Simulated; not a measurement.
# S7KP2Ge, a composed functional: a self-consistent calculation at fixed positions

Program: an electronic-structure code (development build), plane waves with its own PAW datasets. The cell is a known structure type with other elements put in, at an estimated volume. It was generated, and needn't be a real material.

## Input

Lengths are in Å, energies in eV and positions fractional. Keys for the starting density, mixing and convergence are left out.

```yaml
crystal:
  lattice:
    - [4.335694, 4.939131, 0.0]
    - [4.335694, -4.939131, 0.0]
    - [0.96881, 0.0, -6.182483]
  atoms:
    - { symbol: S, position: [0.7083, 0.6281, 0.296] }
    - { symbol: S, position: [0.3719, 0.2917, 0.704] }
    - { symbol: S, position: [0.8905, 0.5137, 0.824] }
    - { symbol: S, position: [0.4863, 0.1095, 0.176] }
    - { symbol: K, position: [0.916, 0.084, 0.5] }
    - { symbol: P, position: [0.9627, 0.6395, 0.0868] }
    - { symbol: P, position: [0.3605, 0.0373, 0.9132] }
    - { symbol: Ge, position: [0.5, 0.5, 0.0] }
    - { symbol: S, position: [0.0375, 0.9625, 0.0] }
    - { symbol: S, position: [0.1772, 0.5294, 0.2538] }
    - { symbol: S, position: [0.4706, 0.8228, 0.7462] }
kpoints:
  mp_grid: { grid: [3, 3, 3], shift: [0.5, 0.5, 0.5] }
magnetization:
  spin_polarized: false
scf:
  occupations: { method: gaussian, width: 0.0801 }
  lower_state_search: "off"
hamiltonian:
  pseudopotentials: { kind: paw }
  xc: { exchange: r2scan, correlation: pbesol }
basis:
  ecutwfc: 500
```

## Result

- Free energy: -13742.5363 eV per cell, -1249.3215 eV per atom (its zero depends on the PAW datasets)
- Energy extrapolated to zero smearing: -13742.5225 eV per cell
- Valence electrons: 75
- k-points at the start of the run: 10
- Spin: not polarised

Electrons near each atom are the smooth valence density's integral over a sphere (radii in Å: S 1.32, K 1.40, P 1.39, Ge 1.40). The spheres may overlap, only waves up to 11 Å⁻¹ are summed, and the values aren't ionic charges.

| Atom | Electrons |
|---|---|
| S 1 | 5.50 |
| S 2 | 5.50 |
| S 3 | 5.49 |
| S 4 | 5.49 |
| K 5 | 7.79 |
| P 6 | 5.74 |
| P 7 | 5.74 |
| Ge 8 | 12.62 |
| S 9 | 5.58 |
| S 10 | 5.50 |
| S 11 | 5.50 |

Long-wave Fourier components of the smooth valence density, as its integral over the cell times exp(-iG·r), in electrons:

| h k l | d, Å | Re | Im |
|---|---|---|---|
| 0 1 0 | 6.472 | -8.48 | 0.84 |
| 1 0 0 | 6.472 | -8.48 | -0.84 |
| 0 0 1 | 6.183 | 17.7 | 0.00 |
| 1 -1 0 | 4.939 | 12.2 | -5.21 |
| 0 1 1 | 4.757 | -8.91 | 8.55 |
| 1 0 1 | 4.757 | -8.91 | -8.55 |
| 1 1 0 | 4.283 | 3.98 | 0.00 |
| 0 1 -1 | 4.230 | -13.8 | 1.18 |
| 1 0 -1 | 4.230 | -13.8 | -1.18 |
| 1 -1 1 | 3.859 | 5.12 | -12.1 |
| 1 -1 -1 | 3.859 | 5.12 | -12.1 |
| 1 1 1 | 3.808 | 9.45 | 0.00 |
| 1 1 -1 | 3.291 | -1.27 | 0.00 |
| 0 2 0 | 3.236 | 18.2 | -9.55 |

This state isn't known to be the ground state.
